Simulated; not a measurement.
# F6CrHg, PBE +U: a self-consistent calculation at fixed positions

Program: an electronic-structure code (development build), plane waves with its own PAW datasets. The cell is a crystal's, with a point defect. It was generated, and needn't be a real material.

## Input

Lengths are in Å, energies in eV and positions fractional. Keys for the starting density, mixing and convergence are left out.

```yaml
crystal:
  lattice:
    - [5.102292, -0.034135, 0.000516]
    - [-2.580708, 4.402294, 0.001464]
    - [0.020186, -2.921637, 4.710229]
  atoms:
    - { symbol: F, position: [0.239089, 0.857766, 0.780427] }
    - { symbol: F, position: [0.922824, 0.166951, 0.773472] }
    - { symbol: F, position: [0.605184, 0.562311, 0.794959] }
    - { symbol: F, position: [0.765334, 0.135665, 0.223263] }
    - { symbol: Cr, position: [0.096117, 0.831347, 0.210012] }
    - { symbol: F, position: [0.37778, 0.447117, 0.208007] }
    - { symbol: F, position: [0.987442, 0.978346, 0.993592] }
    - { symbol: Hg, position: [0.503929, 0.03141, 0.503588] }
kpoints:
  mp_grid: { grid: [4, 5, 4], shift: [0.0, 0.5, 0.0] }
magnetization:
  spin_polarized: true
scf:
  occupations: { method: fermi_dirac }
hamiltonian:
  pseudopotentials: { kind: paw }
  xc: pbe
  hubbard:
    projectors: all-electron-ortho-atomic
    sites: [{ species: Cr, l: d, u: 5.6, j: 0.79 }]
total_charge: 1
basis:
  ecutwfc: 420
```

## Result

- Free energy: -22029.4885 eV per cell, -2753.6861 eV per atom (its zero depends on the PAW datasets)
- Energy extrapolated to zero smearing: -22029.4155 eV per cell
- Valence electrons: 75
- k-points at the start of the run: 42
- Spin: collinear
- Total spin moment of the cell: about 2.0 μB

Electrons near each atom are the smooth valence density's integral over a sphere (radii in Å: F 0.96, Cr 1.40, Hg 1.40). The spheres may overlap, only waves up to 11 Å⁻¹ are summed, and the values aren't ionic charges. The spin moments are the program's own, from other spheres that don't overlap.

| Atom | Electrons | Spin moment, μB |
|---|---|---|
| F 1 | 6.50 | -0.29 |
| F 2 | 6.53 | -0.33 |
| F 3 | 6.50 | -0.23 |
| F 4 | 6.54 | -0.15 |
| Cr 5 | 13.25 | 2.90 |
| F 6 | 6.49 | -0.16 |
| F 7 | 6.49 | -0.59 |
| Hg 8 | 18.67 | 0.02 |

Eigenvalues of the Hubbard occupation matrices (spin up; spin down):

- Cr 5 3d: 0.18 0.89 0.98 0.98 0.98; 0.02 0.02 0.04 0.09 0.12

Long-wave Fourier components of the smooth valence density, as its integral over the cell times exp(-iG·r), in electrons:

| h k l | d, Å | Re | Im |
|---|---|---|---|
| 0 0 1 | 4.711 | -0.43 | -4.12 |
| 1 -1 0 | 4.233 | -7.10 | -6.31 |
| 1 0 0 | 4.188 | -3.25 | -3.10 |
| 0 1 -1 | 4.187 | -9.87 | 7.21 |
| 1 -1 1 | 3.757 | 17.5 | 1.82 |
| 0 1 0 | 3.727 | 24.2 | 2.27 |
| 1 0 -1 | 3.725 | 24.9 | 2.44 |
| 1 -1 -1 | 2.764 | 20.5 | -0.55 |
| 1 0 1 | 2.752 | 13.2 | -3.72 |
| 0 1 -2 | 2.750 | 11.6 | -2.88 |
| 1 -2 1 | 2.551 | 1.20 | 5.73 |
| 2 -1 0 | 2.551 | -4.25 | -0.45 |
| 1 1 -1 | 2.522 | 0.47 | 2.27 |
| 1 -1 2 | 2.384 | -7.28 | 0.55 |

This state isn't known to be the ground state.
